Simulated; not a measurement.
# Sb2Te3, r2SCAN: a self-consistent calculation at fixed positions

Program: an electronic-structure code (development build), plane waves with its own PAW datasets. The cell is strained, with displaced atoms. It was generated, and needn't be a real material.

## Input

Lengths are in Å, energies in eV and positions fractional. Keys for the starting density, mixing and convergence are left out.

```yaml
crystal:
  lattice:
    - [4.190689, 0.006636, 0.001378]
    - [-2.089598, 3.634955, -0.009731]
    - [-2.090192, 1.184905, 9.896308]
  atoms:
    - { symbol: Sb, position: [0.584647, 0.383258, 0.789203] }
    - { symbol: Sb, position: [0.302616, 0.544913, 0.182025] }
    - { symbol: Te, position: [0.832831, 0.24903, 0.368356] }
    - { symbol: Te, position: [0.173291, 0.760002, 0.633916] }
    - { symbol: Te, position: [0.008357, 0.00482, 0.030853] }
kpoints:
  mp_grid: { grid: [5, 5, 2], shift: [0.5, 0.0, 0.0] }
magnetization:
  spin_polarized: false
scf:
  occupations: { method: fermi_dirac, width: 0.0157 }
  lower_state_search: "off"
hamiltonian:
  pseudopotentials: { kind: paw }
  xc: r2scan
basis:
  ecutwfc: 500
```

## Result

- Free energy: -33982.0551 eV per cell, -6796.4110 eV per atom (its zero depends on the PAW datasets)
- Energy extrapolated to zero smearing: -33982.0551 eV per cell
- Valence electrons: 78
- k-points at the start of the run: 26
- Spin: not polarised

Electrons near each atom are the smooth valence density's integral over a sphere (radii in Å: Sb 1.40, Te 1.40). The spheres may overlap, only waves up to 11 Å⁻¹ are summed, and the values aren't ionic charges.

| Atom | Electrons |
|---|---|
| Sb 1 | 13.01 |
| Sb 2 | 13.15 |
| Te 3 | 14.13 |
| Te 4 | 14.08 |
| Te 5 | 14.23 |

Long-wave Fourier components of the smooth valence density, as the integral over the cell of the density times exp(-iG·r), in electrons:

| h k l | d, Å | Re | Im |
|---|---|---|---|
| 0 0 1 | 9.900 | 3.80 | -2.00 |
| 0 0 2 | 4.950 | -8.89 | -7.95 |
| 0 1 0 | 3.613 | -5.61 | -4.27 |
| 1 0 0 | 3.609 | 9.14 | -5.12 |
| 1 -1 -1 | 3.599 | -2.59 | 1.22 |
| 1 0 -1 | 3.534 | -0.27 | 4.45 |
| 0 1 1 | 3.530 | -2.58 | -0.77 |
| 1 -1 0 | 3.526 | -4.15 | 0.07 |
| 0 0 3 | 3.300 | 9.27 | -10.3 |
| 0 1 -1 | 3.273 | 10.4 | -0.58 |
| 1 0 1 | 3.263 | 0.35 | -10.2 |
| 1 -1 -2 | 3.255 | 7.14 | 4.61 |
| 1 0 -2 | 3.104 | 42.6 | 6.08 |
| 1 -1 1 | 3.099 | 45.4 | 1.84 |

This state isn't known to be the ground state.
